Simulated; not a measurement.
# Se8P8, PBEsol: a self-consistent calculation at fixed positions

Program: an electronic-structure code (development build), plane waves with its own PAW datasets. The cell is a known structure type with other elements put in, at an estimated volume. It was generated, and needn't be a real material.

## Input

Lengths are in Å, energies in eV and positions fractional. Keys for the starting density, mixing and convergence are left out.

```yaml
crystal:
  lattice:
    - [5.025592, 4.653212, 0.0]
    - [5.025592, -4.653212, 0.0]
    - [1.973318, 0.0, -8.777715]
  atoms:
    - { symbol: Se, position: [0.538, 0.462, 0.25] }
    - { symbol: Se, position: [0.462, 0.538, 0.75] }
    - { symbol: P, position: [0.5362, 0.764, 0.13] }
    - { symbol: P, position: [0.236, 0.4638, 0.37] }
    - { symbol: P, position: [0.4638, 0.236, 0.87] }
    - { symbol: P, position: [0.764, 0.5362, 0.63] }
    - { symbol: Se, position: [0.0508, 0.9492, 0.25] }
    - { symbol: Se, position: [0.9492, 0.0508, 0.75] }
    - { symbol: Se, position: [0.4905, 0.9015, 0.3343] }
    - { symbol: Se, position: [0.0985, 0.5095, 0.1657] }
    - { symbol: Se, position: [0.5095, 0.0985, 0.6657] }
    - { symbol: Se, position: [0.9015, 0.4905, 0.8343] }
    - { symbol: P, position: [0.2007, 0.7959, 0.4334] }
    - { symbol: P, position: [0.2041, 0.7993, 0.0666] }
    - { symbol: P, position: [0.7993, 0.2041, 0.5666] }
    - { symbol: P, position: [0.7959, 0.2007, 0.9334] }
kpoints:
  mp_grid: { grid: [3, 3, 2], shift: [0.0, 0.0, 0.5] }
magnetization:
  spin_polarized: false
scf:
  occupations: { method: fermi_dirac }
  lower_state_search: "off"
hamiltonian:
  pseudopotentials: { kind: paw }
  xc: pbesol
basis:
  ecutwfc: 420
```

## Result

- Free energy: -49312.7006 eV per cell, -3082.0438 eV per atom (its zero depends on the PAW datasets)
- Energy extrapolated to zero smearing: -49312.7003 eV per cell
- Valence electrons: 168
- k-points at the start of the run: 6
- Spin: not polarised

Electrons near each atom are the smooth valence density's integral over a sphere (radii in Å: Se 1.40, P 1.39). The spheres may overlap, only waves up to 11 Å⁻¹ are summed, and the values aren't ionic charges.

| Atom | Electrons |
|---|---|
| Se 1 | 15.28 |
| Se 2 | 15.28 |
| P 3 | 4.76 |
| P 4 | 4.76 |
| P 5 | 4.76 |
| P 6 | 4.76 |
| Se 7 | 15.29 |
| Se 8 | 15.29 |
| Se 9 | 15.30 |
| Se 10 | 15.30 |
| Se 11 | 15.30 |
| Se 12 | 15.30 |
| P 13 | 4.77 |
| P 14 | 4.77 |
| P 15 | 4.77 |
| P 16 | 4.77 |

Long-wave Fourier components of the smooth valence density, as the integral over the cell of the density times exp(-iG·r), in electrons:

| h k l | d, Å | Re | Im |
|---|---|---|---|
| 0 1 0 | 6.750 | -8.38 | 0.00 |
| 1 0 0 | 6.750 | -8.38 | 0.00 |
| 0 1 1 | 5.790 | 7.45 | 0.00 |
| 1 0 1 | 5.790 | -7.45 | 0.00 |
| 0 1 -1 | 4.999 | -46.1 | 0.00 |
| 1 0 -1 | 4.999 | 46.1 | 0.00 |
| 1 1 0 | 4.903 | 21.1 | 0.00 |
| 1 -1 0 | 4.653 | -8.60 | 0.00 |
| 0 0 2 | 4.389 | -70.7 | 0.00 |
| 1 -1 1 | 4.111 | 1.88 | 0.00 |
| 1 -1 -1 | 4.111 | -1.88 | 0.00 |
| 0 1 2 | 3.963 | 0.23 | 0.00 |
| 1 0 2 | 3.963 | 0.23 | 0.00 |
| 1 1 2 | 3.698 | -5.91 | 0.00 |

This state isn't known to be the ground state.
